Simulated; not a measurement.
# WGe2, HSE06: a self-consistent calculation at fixed positions

Program: an electronic-structure code (development build), plane waves with its own PAW datasets. The cell is strained, with displaced atoms. It was generated, and needn't be a real material.

## Input

Lengths are in Å, energies in eV and positions fractional. Keys for the starting density, mixing and convergence are left out.

```yaml
crystal:
  lattice:
    - [-0.036162, 3.266234, -0.078678]
    - [3.269143, -0.036162, -0.052902]
    - [1.687558, 1.720729, -4.600762]
  atoms:
    - { symbol: W, position: [0.863041, 0.025886, 0.964086], spin: 1.0 }
    - { symbol: Ge, position: [0.338009, 0.403273, 0.367037] }
    - { symbol: Ge, position: [0.671597, 0.657004, 0.692226] }
kpoints:
  mp_grid: { grid: [4, 4, 2], shift: [0, 0, 0] }
magnetization:
  spin_polarized: true
scf:
  occupations: { method: fermi_dirac, width: 0.0664 }
hamiltonian:
  pseudopotentials: { kind: paw }
  xc: hse06
basis:
  ecutwfc: 420
```

## Result

The hybrid ran on the mesh above. Its free energy and density were then corrected to a 6×6×4 mesh, by adding the change that a PBE run showed between the two meshes.

- Free energy: -18975.2195 eV per cell, -6325.0732 eV per atom (its zero depends on the PAW datasets)
- Valence electrons: 42
- k-points at the start of the run: 20
- Spin: collinear, with every site's spin moment under 0.01 μB

Electrons near each atom are the smooth valence density's integral over a sphere (radii in Å: W 1.40, Ge 1.40). The spheres may overlap, only waves up to 11 Å⁻¹ are summed, and the values aren't ionic charges.

| Atom | Electrons |
|---|---|
| W 1 | 12.62 |
| Ge 2 | 13.12 |
| Ge 3 | 13.52 |

Long-wave Fourier components of the smooth valence density, as its integral over the cell times exp(-iG·r), in electrons:

| h k l | d, Å | Re | Im |
|---|---|---|---|
| 0 0 1 | 4.529 | -1.75 | 4.63 |
| 1 0 1 | 3.118 | -5.73 | 8.88 |
| 0 1 1 | 3.106 | 3.13 | 2.26 |
| 0 1 0 | 3.042 | -6.01 | 1.38 |
| 1 0 0 | 3.024 | -4.93 | 5.98 |
| 1 -1 0 | 2.336 | 18.4 | 6.91 |
| 1 1 1 | 2.282 | 17.2 | -2.19 |
| 1 0 2 | 2.271 | 16.0 | -1.59 |
| 0 0 2 | 2.265 | -2.54 | 4.81 |
| 0 1 2 | 2.255 | 17.5 | -6.75 |
| 0 1 -1 | 2.182 | 19.3 | -1.76 |
| 1 0 -1 | 2.165 | 19.0 | 5.01 |
| 1 1 2 | 2.086 | -7.54 | 10.0 |
| 1 -1 1 | 2.086 | -3.13 | 4.07 |

This state isn't known to be the ground state.
